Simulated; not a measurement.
# NaSc2Se4, PBE: a self-consistent calculation at fixed positions

Program: an electronic-structure code (development build), plane waves with its own PAW datasets. The cell is a crystal's, with a point defect. It was generated, and needn't be a real material.

## Input

Lengths are in Å, energies in eV and positions fractional. Keys for the starting density, mixing and convergence are left out.

```yaml
crystal:
  lattice:
    - [6.003448, 3.460936, -0.100465]
    - [-2.03271, 3.515601, 0.026977]
    - [1.887773, 1.143612, 7.212857]
  atoms:
    - { symbol: Na, position: [0.020508, 0.988978, 0.021248] }
    - { symbol: Sc, position: [0.028291, 0.501897, 0.462937] }
    - { symbol: Sc, position: [0.453505, 0.951707, 0.53226] }
    - { symbol: Se, position: [0.226903, 0.490087, 0.727696] }
    - { symbol: Se, position: [0.772553, 0.993326, 0.758519] }
    - { symbol: Se, position: [0.268033, 0.032018, 0.307374] }
    - { symbol: Se, position: [0.712909, 0.503248, 0.287439] }
kpoints:
  mp_grid: { grid: [3, 5, 3], shift: [0.0, 0.5, 0.0] }
magnetization:
  spin_polarized: false
scf:
  occupations: { method: cold, width: 0.0429 }
  lower_state_search: "off"
hamiltonian:
  pseudopotentials: { kind: paw }
  xc: pbe
basis:
  ecutwfc: 420
```

## Result

- Free energy: -27642.8026 eV per cell, -3948.9718 eV per atom (its zero depends on the PAW datasets)
- Energy extrapolated to zero smearing: -27642.8020 eV per cell
- Valence electrons: 95
- k-points at the start of the run: 23
- Spin: not polarised

Electrons near each atom are the smooth valence density's integral over a sphere (radii in Å: Na 1.40, Sc 1.40, Se 1.40). The spheres may overlap, only waves up to 11 Å⁻¹ are summed, and the values aren't ionic charges.

| Atom | Electrons |
|---|---|
| Na 1 | 8.21 |
| Sc 2 | 9.37 |
| Sc 3 | 9.47 |
| Se 4 | 15.06 |
| Se 5 | 14.75 |
| Se 6 | 15.16 |
| Se 7 | 14.91 |

Long-wave Fourier components of the smooth valence density, as its integral over the cell times exp(-iG·r), in electrons:

| h k l | d, Å | Re | Im |
|---|---|---|---|
| 0 0 1 | 7.244 | -20.6 | -0.17 |
| 1 0 0 | 6.656 | 7.46 | -5.65 |
| 1 0 1 | 5.767 | 8.96 | 11.6 |
| 1 0 -1 | 4.336 | 7.98 | 3.12 |
| 0 1 0 | 4.061 | 6.72 | 0.37 |
| 1 0 2 | 3.635 | 4.40 | -4.20 |
| 0 0 2 | 3.622 | -23.7 | 10.0 |
| 0 1 1 | 3.562 | 6.06 | 1.99 |
| 0 1 -1 | 3.522 | 10.3 | -3.48 |
| 1 -1 0 | 3.474 | -1.70 | 0.01 |
| 1 1 0 | 3.459 | -7.96 | -2.56 |
| 2 0 1 | 3.405 | -1.75 | -4.81 |
| 1 1 1 | 3.330 | -23.3 | 7.00 |
| 2 0 0 | 3.328 | -25.4 | -3.05 |

This state isn't known to be the ground state.
